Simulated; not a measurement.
# SbMgCu, PBEsol with spin-orbit coupling: a self-consistent calculation at fixed positions

Program: an electronic-structure code (development build), plane waves with its own PAW datasets. The cell is strained, with displaced atoms. It was generated, and needn't be a real material.

## Input

Lengths are in Å, energies in eV and positions fractional. Keys for the starting density, mixing and convergence are left out.

```yaml
crystal:
  lattice:
    - [0.023409, 3.088675, 3.135681]
    - [3.15392, 0.00231, 3.15678]
    - [3.166265, 3.12212, -0.010035]
  atoms:
    - { symbol: Sb, position: [0.009868, 0.923413, 0.044835] }
    - { symbol: Mg, position: [0.467737, 0.538001, 0.509526] }
    - { symbol: Cu, position: [0.270352, 0.20641, 0.235344], spin: 1, spin_axis: [0.71205, 0.70212, -0.00226] }
kpoints:
  mp_grid: { grid: [5, 5, 5], shift: [0.5, 0.5, 0.0] }
magnetization:
  noncollinear: true
  spin_orbit: true
scf:
  occupations: { method: fermi_dirac }
hamiltonian:
  pseudopotentials: { kind: paw_fr }
  xc: pbesol
basis:
  ecutwfc: 420
```

## Result

- Free energy: -14912.2261 eV per cell, -4970.7420 eV per atom (its zero depends on the PAW datasets)
- Energy extrapolated to zero smearing: -14912.2194 eV per cell
- Valence electrons: 44
- k-points at the start of the run: 125
- Spin: spinor wavefunctions, with every site's spin moment under 0.01 μB

Electrons near each atom are the smooth valence density's integral over a sphere (radii in Å: Sb 1.40, Mg 1.40, Cu 1.40). The spheres may overlap, only waves up to 11 Å⁻¹ are summed, and the values aren't ionic charges.

| Atom | Electrons |
|---|---|
| Sb 1 | 13.24 |
| Mg 2 | 8.98 |
| Cu 3 | 18.68 |

Long-wave Fourier components of the smooth valence density, as the integral over the cell of the density times exp(-iG·r), in electrons:

| h k l | d, Å | Re | Im |
|---|---|---|---|
| 0 0 1 | 3.641 | 3.69 | -18.1 |
| 1 1 1 | 3.625 | -1.16 | 17.4 |
| 0 1 0 | 3.622 | 5.95 | -8.53 |
| 1 0 0 | 3.589 | 0.70 | -17.7 |
| 1 1 0 | 3.151 | 0.91 | 1.31 |
| 0 1 1 | 3.148 | 2.05 | -5.65 |
| 1 0 1 | 3.104 | 0.90 | -1.51 |
| 1 2 1 | 2.231 | 21.8 | 7.81 |
| 1 0 -1 | 2.223 | 24.3 | 0.33 |
| 1 1 2 | 2.223 | 24.1 | 2.09 |
| 0 1 -1 | 2.222 | 22.8 | 5.63 |
| 2 1 1 | 2.200 | 24.6 | 2.48 |
| 1 -1 0 | 2.198 | 22.2 | -5.48 |
| 1 1 -1 | 1.903 | -0.81 | -7.42 |

This state isn't known to be the ground state.
